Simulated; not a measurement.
# Ba3V2O8, a composed functional: a self-consistent calculation at fixed positions

Program: an electronic-structure code (development build), plane waves with its own PAW datasets. The cell is strained, with displaced atoms. It was generated, and needn't be a real material.

## Input

Lengths are in Å, energies in eV and positions fractional. Keys for the starting density, mixing and convergence are left out.

```yaml
crystal:
  lattice:
    - [2.85062272, 1.63954553, 6.96186673]
    - [-2.80970631, 1.62388436, 6.94888307]
    - [0.00689523, -3.31717663, 6.96801487]
  atoms:
    - { symbol: Ba, position: [0.99230895, 0.00120333, 0.00779387] }
    - { symbol: Ba, position: [0.78922927, 0.79294476, 0.8007924] }
    - { symbol: Ba, position: [0.21035548, 0.2015769, 0.20633122] }
    - { symbol: V, position: [0.58805047, 0.59928383, 0.5882765] }
    - { symbol: V, position: [0.40318996, 0.40450582, 0.40830859] }
    - { symbol: O, position: [0.66535528, 0.6661902, 0.66857645] }
    - { symbol: O, position: [0.3295142, 0.34233107, 0.32669953] }
    - { symbol: O, position: [0.73345626, 0.24672197, 0.72305272] }
    - { symbol: O, position: [0.73137787, 0.7230533, 0.23891893] }
    - { symbol: O, position: [0.24276164, 0.73800314, 0.72300674] }
    - { symbol: O, position: [0.27023959, 0.75441016, 0.28072694] }
    - { symbol: O, position: [0.74930552, 0.27951939, 0.27039234] }
    - { symbol: O, position: [0.27625105, 0.28015375, 0.74665699] }
kpoints:
  mp_grid: { grid: [4, 4, 4], shift: [0.0, 0.5, 0.5] }
magnetization:
  spin_polarized: false
scf:
  occupations: { method: fermi_dirac, width: 0.0231 }
  lower_state_search: "off"
hamiltonian:
  pseudopotentials: { kind: paw }
  xc: { exchange: { b88: 0.28, rpw86: 0.72 }, correlation: pbe }
basis:
  ecutwfc: 420
```

## Result

- Free energy: -28440.7229 eV per cell, -2187.7479 eV per atom (its zero depends on the PAW datasets)
- Energy extrapolated to zero smearing: -28440.7229 eV per cell
- Valence electrons: 104
- k-points at the start of the run: 32
- Spin: not polarised

Electrons near each atom are the smooth valence density's integral over a sphere (radii in Å: Ba 1.40, V 1.40, O 0.95). The spheres may overlap, only waves up to 11 Å⁻¹ are summed, and the values aren't ionic charges.

| Atom | Electrons |
|---|---|
| Ba 1 | 7.38 |
| Ba 2 | 7.38 |
| Ba 3 | 7.39 |
| V 4 | 15.91 |
| V 5 | 16.31 |
| O 6 | 5.86 |
| O 7 | 5.95 |
| O 8 | 5.76 |
| O 9 | 5.76 |
| O 10 | 5.79 |
| O 11 | 5.77 |
| O 12 | 5.78 |
| O 13 | 5.80 |

Long-wave Fourier components of the smooth valence density, as its integral over the cell times exp(-iG·r), in electrons:

| h k l | d, Å | Re | Im |
|---|---|---|---|
| 1 1 1 | 6.960 | 1.08 | 0.21 |
| 0 0 1 | 4.821 | -16.3 | -0.67 |
| 1 0 0 | 4.795 | -16.1 | -0.19 |
| 0 1 0 | 4.765 | -16.2 | 0.47 |
| 1 1 0 | 4.463 | 9.31 | 0.08 |
| 0 1 1 | 4.452 | 9.37 | 0.34 |
| 1 0 1 | 4.448 | 9.53 | 1.30 |
| 1 1 2 | 3.600 | -17.2 | -0.14 |
| 2 1 1 | 3.585 | -17.1 | 0.01 |
| 1 2 1 | 3.562 | -18.1 | 0.20 |
| 2 2 2 | 3.480 | -25.4 | -0.45 |
| 2 1 2 | 3.189 | 19.5 | 0.08 |
| 2 2 1 | 3.183 | 21.0 | 1.14 |
| 1 2 2 | 3.183 | 18.8 | -0.12 |

This state isn't known to be the ground state.
